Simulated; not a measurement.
# SrB6, PBE: a self-consistent calculation at fixed positions

Program: an electronic-structure code (development build), plane waves with its own PAW datasets. The cell is strained, with displaced atoms. It was generated, and needn't be a real material.

## Input

Lengths are in Å, energies in eV and positions fractional. Keys for the starting density, mixing and convergence are left out.

```yaml
crystal:
  lattice:
    - [4.102103, -0.020702, -0.028053]
    - [-0.020702, 4.05695, -0.067098]
    - [-0.028053, -0.067098, 4.006806]
  atoms:
    - { symbol: Sr, position: [0.960758, 0.999531, 0.991098] }
    - { symbol: B, position: [0.466299, 0.520198, 0.2236] }
    - { symbol: B, position: [0.486521, 0.494869, 0.785019] }
    - { symbol: B, position: [0.227707, 0.515029, 0.524246] }
    - { symbol: B, position: [0.764609, 0.510051, 0.510171] }
    - { symbol: B, position: [0.510961, 0.221092, 0.491986] }
    - { symbol: B, position: [0.506168, 0.798601, 0.502164] }
kpoints:
  mp_grid: { grid: [5, 5, 5], shift: [0.0, 0.5, 0.5] }
magnetization:
  spin_polarized: false
scf:
  occupations: { method: fermi_dirac }
  lower_state_search: "off"
hamiltonian:
  pseudopotentials: { kind: paw }
  xc: pbe
basis:
  ecutwfc: 420
```

## Result

- Free energy: -4480.4457 eV per cell, -640.0637 eV per atom (its zero depends on the PAW datasets)
- Energy extrapolated to zero smearing: -4480.4456 eV per cell
- Valence electrons: 28
- k-points at the start of the run: 63
- Spin: not polarised

Electrons near each atom are the smooth valence density's integral over a sphere (radii in Å: Sr 1.40, B 1.15). The spheres may overlap, only waves up to 11 Å⁻¹ are summed, and the values aren't ionic charges.

| Atom | Electrons |
|---|---|
| Sr 1 | 8.11 |
| B 2 | 4.03 |
| B 3 | 4.15 |
| B 4 | 4.08 |
| B 5 | 4.01 |
| B 6 | 4.03 |
| B 7 | 4.06 |

Long-wave Fourier components of the smooth valence density, as its integral over the cell times exp(-iG·r), in electrons:

| h k l | d, Å | Re | Im |
|---|---|---|---|
| 1 0 0 | 4.102 | -1.62 | 1.18 |
| 0 1 0 | 4.055 | -0.97 | 0.48 |
| 0 0 1 | 4.005 | -1.14 | 0.71 |
| 1 -1 0 | 2.899 | 5.98 | 1.61 |
| 0 1 -1 | 2.898 | 5.93 | -0.06 |
| 1 0 -1 | 2.886 | 6.33 | 0.48 |
| 1 1 0 | 2.869 | 6.11 | 1.49 |
| 1 0 1 | 2.845 | 5.99 | 1.11 |
| 0 1 1 | 2.803 | 5.82 | -0.23 |
| 1 1 -1 | 2.370 | 4.31 | 0.62 |
| 1 -1 1 | 2.364 | 4.38 | 1.08 |
| 1 -1 -1 | 2.333 | 4.08 | 0.66 |
| 1 1 1 | 2.296 | 3.78 | 0.88 |
| 2 0 0 | 2.051 | 3.32 | 1.31 |

This state isn't known to be the ground state.
